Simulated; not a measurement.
# CsF6Bi, a composed functional: a self-consistent calculation at fixed positions

Program: an electronic-structure code (development build), plane waves with its own PAW datasets. The cell matches entry 1527499 of the Crystallography Open Database, at 1.008 times its volume per atom.

## Input

Lengths are in Å, energies in eV and positions fractional. Keys for the starting density, mixing and convergence are left out.

```yaml
crystal:
  lattice:
    - [3.976101, 2.295599, 2.765722]
    - [-3.976101, 2.295599, 2.765722]
    - [0.0, -4.591209, 2.765722]
  atoms:
    - { symbol: Cs, position: [0.5, 0.5, 0.5] }
    - { symbol: F, position: [0.716, 0.789, 0.103] }
    - { symbol: F, position: [0.103, 0.716, 0.789] }
    - { symbol: F, position: [0.789, 0.103, 0.716] }
    - { symbol: F, position: [0.284, 0.211, 0.897] }
    - { symbol: F, position: [0.897, 0.284, 0.211] }
    - { symbol: F, position: [0.211, 0.897, 0.284] }
    - { symbol: Bi, position: [0.0, 0.0, 0.0] }
kpoints:
  mp_grid: { grid: [4, 4, 4], shift: [0.0, 0.0, 0.0] }
magnetization:
  spin_polarized: false
scf:
  occupations: { method: fermi_dirac }
  lower_state_search: "off"
hamiltonian:
  pseudopotentials: { kind: paw }
  xc: { exchange: r2scan, correlation: pbe }
basis:
  ecutwfc: 500
```

## Result

- Free energy: -22955.3657 eV per cell, -2869.4207 eV per atom (its zero depends on the PAW datasets)
- Energy extrapolated to zero smearing: -22955.3657 eV per cell
- Valence electrons: 66
- k-points at the start of the run: 14
- Spin: not polarised

Electrons near each atom are the smooth valence density's integral over a sphere (radii in Å: Cs 1.40, F 0.96, Bi 1.40). The spheres may overlap, only waves up to 11 Å⁻¹ are summed, and the values aren't ionic charges.

| Atom | Electrons |
|---|---|
| Cs 1 | 6.70 |
| F 2 | 6.76 |
| F 3 | 6.76 |
| F 4 | 6.76 |
| F 5 | 6.76 |
| F 6 | 6.76 |
| F 7 | 6.76 |
| Bi 8 | 13.52 |

Long-wave Fourier components of the smooth valence density, as its integral over the cell times exp(-iG·r), in electrons:

| h k l | d, Å | Re | Im |
|---|---|---|---|
| 0 1 0 | 5.299 | 16.2 | 0.00 |
| 1 0 0 | 5.299 | 16.2 | 0.00 |
| 0 0 1 | 5.299 | 16.2 | 0.00 |
| 1 -1 0 | 3.976 | 11.2 | 0.00 |
| 0 1 -1 | 3.976 | 11.2 | 0.00 |
| 1 0 -1 | 3.976 | 11.2 | 0.00 |
| 0 1 1 | 3.554 | 15.3 | 0.00 |
| 1 0 1 | 3.554 | 15.3 | 0.00 |
| 1 1 0 | 3.554 | 15.3 | 0.00 |
| 1 -1 1 | 3.180 | 11.7 | 0.00 |
| 1 -1 -1 | 3.180 | 11.7 | 0.00 |
| 1 1 -1 | 3.180 | 11.7 | 0.00 |
| 1 1 1 | 2.766 | -19.9 | 0.00 |
| 0 2 0 | 2.650 | -6.51 | 0.00 |

This state isn't known to be the ground state.
